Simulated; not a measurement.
# Ni2F4, a composed functional: a self-consistent calculation at fixed positions

Program: an electronic-structure code (development build), plane waves with its own PAW datasets. The cell is a known structure type with other elements put in, then strained and with its atoms displaced. It was generated, and needn't be a real material.

## Input

Lengths are in Å, energies in eV and positions fractional. Keys for the starting density, mixing and convergence are left out.

```yaml
crystal:
  lattice:
    - [4.41913, -0.039201, 0.007464]
    - [-0.038774, 4.4733, -0.007406]
    - [-0.365902, -0.002086, 3.340104]
  atoms:
    - { symbol: Ni, position: [0.998353, 0.007731, 0.009285], spin: 2.0 }
    - { symbol: Ni, position: [0.493171, 0.50373, 0.515837], spin: -2.0 }
    - { symbol: F, position: [0.291569, 0.302339, 0.035797] }
    - { symbol: F, position: [0.201848, 0.797897, 0.449317] }
    - { symbol: F, position: [0.695217, 0.700283, 0.954653] }
    - { symbol: F, position: [0.804315, 0.200955, 0.546081] }
kpoints:
  mp_grid: { grid: [4, 4, 5], shift: [0.0, 0.0, 0.0] }
magnetization:
  spin_polarized: true
scf:
  occupations: { method: fermi_dirac }
hamiltonian:
  pseudopotentials: { kind: paw }
  xc: { exchange: r2scan, correlation: pbe }
total_charge: -1
basis:
  ecutwfc: 500
```

## Result

- Free energy: -14920.3381 eV per cell, -2486.7230 eV per atom (its zero depends on the PAW datasets)
- Energy extrapolated to zero smearing: -14920.2710 eV per cell
- Valence electrons: 65
- k-points at the start of the run: 42
- Spin: collinear
- Total spin moment of the cell: about 0.0 μB

Electrons near each atom are the smooth valence density's integral over a sphere (radii in Å: Ni 1.38, F 0.96). The spheres may overlap, only waves up to 11 Å⁻¹ are summed, and the values aren't ionic charges. The spin moments are the program's own, from other spheres that don't overlap.

| Atom | Electrons | Spin moment, μB |
|---|---|---|
| Ni 1 | 18.25 | 1.26 |
| Ni 2 | 18.15 | -1.27 |
| F 3 | 6.86 | -0.01 |
| F 4 | 6.85 | 0.01 |
| F 5 | 6.85 | -0.01 |
| F 6 | 6.84 | 0.01 |

Long-wave Fourier components of the smooth valence density, as its integral over the cell times exp(-iG·r), in electrons:

| h k l | d, Å | Re | Im |
|---|---|---|---|
| 0 1 0 | 4.473 | -0.20 | -0.34 |
| 1 0 0 | 4.393 | 0.25 | -0.73 |
| 0 0 1 | 3.341 | 0.19 | 0.76 |
| 1 -1 0 | 3.162 | 29.8 | 2.51 |
| 1 1 0 | 3.107 | 29.6 | -0.74 |
| 1 0 -1 | 2.808 | 25.4 | 2.77 |
| 0 1 -1 | 2.681 | 19.1 | 1.19 |
| 0 1 1 | 2.672 | 19.9 | -3.07 |
| 1 0 1 | 2.532 | 13.9 | -1.65 |
| 1 -1 -1 | 2.388 | 18.2 | -0.75 |
| 1 1 -1 | 2.369 | -17.7 | -0.93 |
| 0 2 0 | 2.236 | 8.48 | -1.60 |
| 1 -1 1 | 2.215 | 14.0 | 1.04 |
| 2 0 0 | 2.197 | 8.48 | 0.88 |

This state isn't known to be the ground state.
